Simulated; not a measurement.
# BiCsF6, PBE: a self-consistent calculation at fixed positions

Program: an electronic-structure code (development build), plane waves with its own PAW datasets. The cell is a known structure type with other elements put in, at an estimated volume. It was generated, and needn't be a real material.

## Input

Lengths are in Å, energies in eV and positions fractional. Keys for the starting density, mixing and convergence are left out.

```yaml
crystal:
  lattice:
    - [5.86887, 0.0, 0.0]
    - [-2.934435, 5.082594, 0.0]
    - [0.0, -3.388393, 5.4238]
  atoms:
    - { symbol: Bi, position: [0.0, 0.0, 0.0] }
    - { symbol: Cs, position: [0.5, 0.0, 0.5] }
    - { symbol: F, position: [0.399, 0.214, 0.24] }
    - { symbol: F, position: [0.026, 0.425, 0.24] }
    - { symbol: F, position: [0.815, 0.841, 0.24] }
    - { symbol: F, position: [0.601, 0.786, 0.76] }
    - { symbol: F, position: [0.974, 0.575, 0.76] }
    - { symbol: F, position: [0.185, 0.159, 0.76] }
kpoints:
  mp_grid: { grid: [4, 4, 4], shift: [0.0, 0.0, 0.0] }
magnetization:
  spin_polarized: false
scf:
  occupations: { method: fermi_dirac, width: 0.0216 }
  lower_state_search: "off"
hamiltonian:
  pseudopotentials: { kind: paw }
  xc: pbe
basis:
  ecutwfc: 420
```

## Result

- Free energy: -22917.2138 eV per cell, -2864.6517 eV per atom (its zero depends on the PAW datasets)
- Energy extrapolated to zero smearing: -22917.2138 eV per cell
- Valence electrons: 66
- k-points at the start of the run: 14
- Spin: not polarised

Electrons near each atom are the smooth valence density's integral over a sphere (radii in Å: Bi 1.40, Cs 1.40, F 0.96). The spheres may overlap, only waves up to 11 Å⁻¹ are summed, and the values aren't ionic charges.

| Atom | Electrons |
|---|---|
| Bi 1 | 12.60 |
| Cs 2 | 6.74 |
| F 3 | 6.60 |
| F 4 | 6.60 |
| F 5 | 6.60 |
| F 6 | 6.60 |
| F 7 | 6.60 |
| F 8 | 6.60 |

Long-wave Fourier components of the smooth valence density, as its integral over the cell times exp(-iG·r), in electrons:

| h k l | d, Å | Re | Im |
|---|---|---|---|
| 0 0 1 | 5.424 | 7.77 | 0.00 |
| 1 0 0 | 4.851 | 12.6 | 0.00 |
| 1 -1 0 | 4.851 | 12.6 | 0.00 |
| 0 1 -1 | 4.851 | 12.6 | 0.00 |
| 0 1 0 | 4.311 | 13.7 | 0.00 |
| 1 0 -1 | 4.311 | 13.7 | 0.00 |
| 1 -1 1 | 4.311 | 13.7 | 0.00 |
| 1 0 1 | 3.176 | 13.7 | 0.00 |
| 1 -1 -1 | 3.176 | 13.7 | 0.00 |
| 0 1 -2 | 3.176 | 13.7 | 0.00 |
| 1 1 -1 | 2.934 | -3.73 | 0.00 |
| 1 -2 1 | 2.934 | -3.73 | 0.00 |
| 2 -1 0 | 2.934 | -3.73 | 0.00 |
| 0 1 1 | 2.741 | -1.67 | 0.00 |

This state isn't known to be the ground state.
